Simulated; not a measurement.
# Na4H8P4, LDA: a self-consistent calculation at fixed positions

Program: an electronic-structure code (development build), plane waves with its own PAW datasets. The cell is a known structure type with other elements put in, at an estimated volume, with no exact symmetry. It was generated, and needn't be a real material.

## Input

Lengths are in Å, energies in eV and positions fractional. Keys for the starting density, mixing and convergence are left out.

```yaml
crystal:
  lattice:
    - [5.15950812, -0.03658028, 0.06000975]
    - [-0.04794464, 6.98187469, 0.02118186]
    - [0.0578263, 0.01557286, 5.03339442]
  atoms:
    - { symbol: Na, position: [0.567199, 0.869644, 0.012064] }
    - { symbol: Na, position: [0.443001, 0.123793, 0.518944] }
    - { symbol: Na, position: [0.919534, 0.371317, 0.504009] }
    - { symbol: Na, position: [0.07942, 0.632093, 0.014019] }
    - { symbol: H, position: [0.381797, 0.160518, 0.088689] }
    - { symbol: H, position: [0.610782, 0.839134, 0.579436] }
    - { symbol: H, position: [0.109827, 0.663136, 0.578812] }
    - { symbol: H, position: [0.891581, 0.337098, 0.09516] }
    - { symbol: H, position: [0.957112, 0.91578, 0.160148] }
    - { symbol: H, position: [0.049946, 0.089826, 0.657518] }
    - { symbol: H, position: [0.544169, 0.418015, 0.663059] }
    - { symbol: H, position: [0.466801, 0.590839, 0.154409] }
    - { symbol: P, position: [0.057419, 0.128263, 0.998809] }
    - { symbol: P, position: [0.932691, 0.868688, 0.507241] }
    - { symbol: P, position: [0.434334, 0.635258, 0.501127] }
    - { symbol: P, position: [0.562686, 0.381017, 0.991223] }
kpoints:
  mp_grid: { grid: [4, 3, 4], shift: [0.5, 0.0, 0.0] }
magnetization:
  spin_polarized: false
scf:
  occupations: { method: methfessel_paxton, width: 0.0793 }
  lower_state_search: "off"
hamiltonian:
  pseudopotentials: { kind: paw }
  xc: lda
basis:
  ecutwfc: 420
```

## Result

- Free energy: -8891.0468 eV per cell, -555.6904 eV per atom (its zero depends on the PAW datasets)
- Energy extrapolated to zero smearing: -8891.0470 eV per cell
- Valence electrons: 64
- k-points at the start of the run: 24
- Spin: not polarised

Electrons near each atom are the smooth valence density's integral over a sphere (radii in Å: Na 1.40, H 0.66, P 1.39). The spheres may overlap, only waves up to 11 Å⁻¹ are summed, and the values aren't ionic charges.

| Atom | Electrons |
|---|---|
| Na 1 | 8.39 |
| Na 2 | 8.37 |
| Na 3 | 8.39 |
| Na 4 | 8.38 |
| H 5 | 0.60 |
| H 6 | 0.65 |
| H 7 | 0.63 |
| H 8 | 0.61 |
| H 9 | 0.62 |
| H 10 | 0.61 |
| H 11 | 0.63 |
| H 12 | 0.62 |
| P 13 | 4.59 |
| P 14 | 4.61 |
| P 15 | 4.61 |
| P 16 | 4.59 |

Long-wave Fourier components of the smooth valence density, as its integral over the cell times exp(-iG·r), in electrons:

| h k l | d, Å | Re | Im |
|---|---|---|---|
| 0 1 0 | 6.981 | 0.16 | 0.75 |
| 1 0 0 | 5.158 | -0.71 | 0.65 |
| 0 0 1 | 5.032 | -0.05 | 0.16 |
| 1 -1 0 | 4.177 | -10.6 | 0.34 |
| 1 1 0 | 4.121 | -8.44 | -0.13 |
| 0 1 1 | 4.095 | 1.40 | 11.9 |
| 0 1 -1 | 4.070 | -1.91 | 11.0 |
| 1 0 1 | 3.644 | 0.24 | -2.16 |
| 1 0 -1 | 3.561 | 0.06 | -0.62 |
| 0 2 0 | 3.491 | -1.68 | -0.04 |
| 1 -1 1 | 3.238 | 2.17 | 6.18 |
| 1 1 1 | 3.224 | 0.36 | 5.10 |
| 1 -1 -1 | 3.191 | -0.17 | 5.35 |
| 1 1 -1 | 3.154 | 0.14 | 5.11 |

This state isn't known to be the ground state.
